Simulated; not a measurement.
# Ba4Al8, r2SCAN: a self-consistent calculation at fixed positions

Program: an electronic-structure code (development build), plane waves with its own PAW datasets. The cell is a known structure type with other elements put in, at an estimated volume. It was generated, and needn't be a real material.

## Input

Lengths are in Å, energies in eV and positions fractional. Keys for the starting density, mixing and convergence are left out.

```yaml
crystal:
  lattice:
    - [7.185922, 0.0, 0.0]
    - [0.0, 4.318957, 0.0]
    - [0.0, 0.0, 8.603448]
  atoms:
    - { symbol: Ba, position: [0.2495, 0.25, 0.117] }
    - { symbol: Ba, position: [0.2505, 0.75, 0.617] }
    - { symbol: Ba, position: [0.7495, 0.25, 0.383] }
    - { symbol: Ba, position: [0.7505, 0.75, 0.883] }
    - { symbol: Al, position: [0.1443, 0.25, 0.4293] }
    - { symbol: Al, position: [0.3557, 0.75, 0.9293] }
    - { symbol: Al, position: [0.6443, 0.25, 0.0707] }
    - { symbol: Al, position: [0.8557, 0.75, 0.5707] }
    - { symbol: Al, position: [0.0295, 0.25, 0.8291] }
    - { symbol: Al, position: [0.4705, 0.75, 0.3291] }
    - { symbol: Al, position: [0.5295, 0.25, 0.6709] }
    - { symbol: Al, position: [0.9705, 0.75, 0.1709] }
kpoints:
  mp_grid: { grid: [3, 4, 2], shift: [0.5, 0.5, 0.0] }
magnetization:
  spin_polarized: false
scf:
  occupations: { method: fermi_dirac }
  lower_state_search: "off"
hamiltonian:
  pseudopotentials: { kind: paw }
  xc: r2scan
basis:
  ecutwfc: 500
```

## Result

- Free energy: -28169.1668 eV per cell, -2347.4306 eV per atom (its zero depends on the PAW datasets)
- Energy extrapolated to zero smearing: -28169.0532 eV per cell
- Valence electrons: 64
- k-points at the start of the run: 8
- Spin: not polarised

Electrons near each atom are the smooth valence density's integral over a sphere (radii in Å: Ba 1.40, Al 1.40). The spheres may overlap, only waves up to 11 Å⁻¹ are summed, and the values aren't ionic charges.

| Atom | Electrons |
|---|---|
| Ba 1 | 7.74 |
| Ba 2 | 7.74 |
| Ba 3 | 7.74 |
| Ba 4 | 7.74 |
| Al 5 | 2.09 |
| Al 6 | 2.09 |
| Al 7 | 2.09 |
| Al 8 | 2.09 |
| Al 9 | 1.90 |
| Al 10 | 1.90 |
| Al 11 | 1.90 |
| Al 12 | 1.90 |

Long-wave Fourier components of the smooth valence density, as its integral over the cell times exp(-iG·r), in electrons:

| h k l | d, Å | Re | Im |
|---|---|---|---|
| 1 0 1 | 5.515 | -0.62 | 0.00 |
| 1 0 -1 | 5.515 | -0.62 | 0.00 |
| 0 0 2 | 4.302 | 2.82 | 0.00 |
| 0 1 1 | 3.860 | -11.7 | 0.00 |
| 0 1 -1 | 3.860 | 11.7 | 0.00 |
| 1 0 2 | 3.691 | -15.9 | 0.00 |
| 1 0 -2 | 3.691 | 15.9 | 0.00 |
| 2 0 0 | 3.593 | -15.8 | 0.00 |
| 1 1 1 | 3.400 | -10.6 | 0.00 |
| 1 1 -1 | 3.400 | -10.6 | 0.00 |
| 1 -1 1 | 3.400 | 10.6 | 0.00 |
| 1 -1 -1 | 3.400 | 10.6 | 0.00 |
| 2 0 1 | 3.316 | -0.40 | 0.00 |
| 2 0 -1 | 3.316 | 0.40 | 0.00 |

This state isn't known to be the ground state.
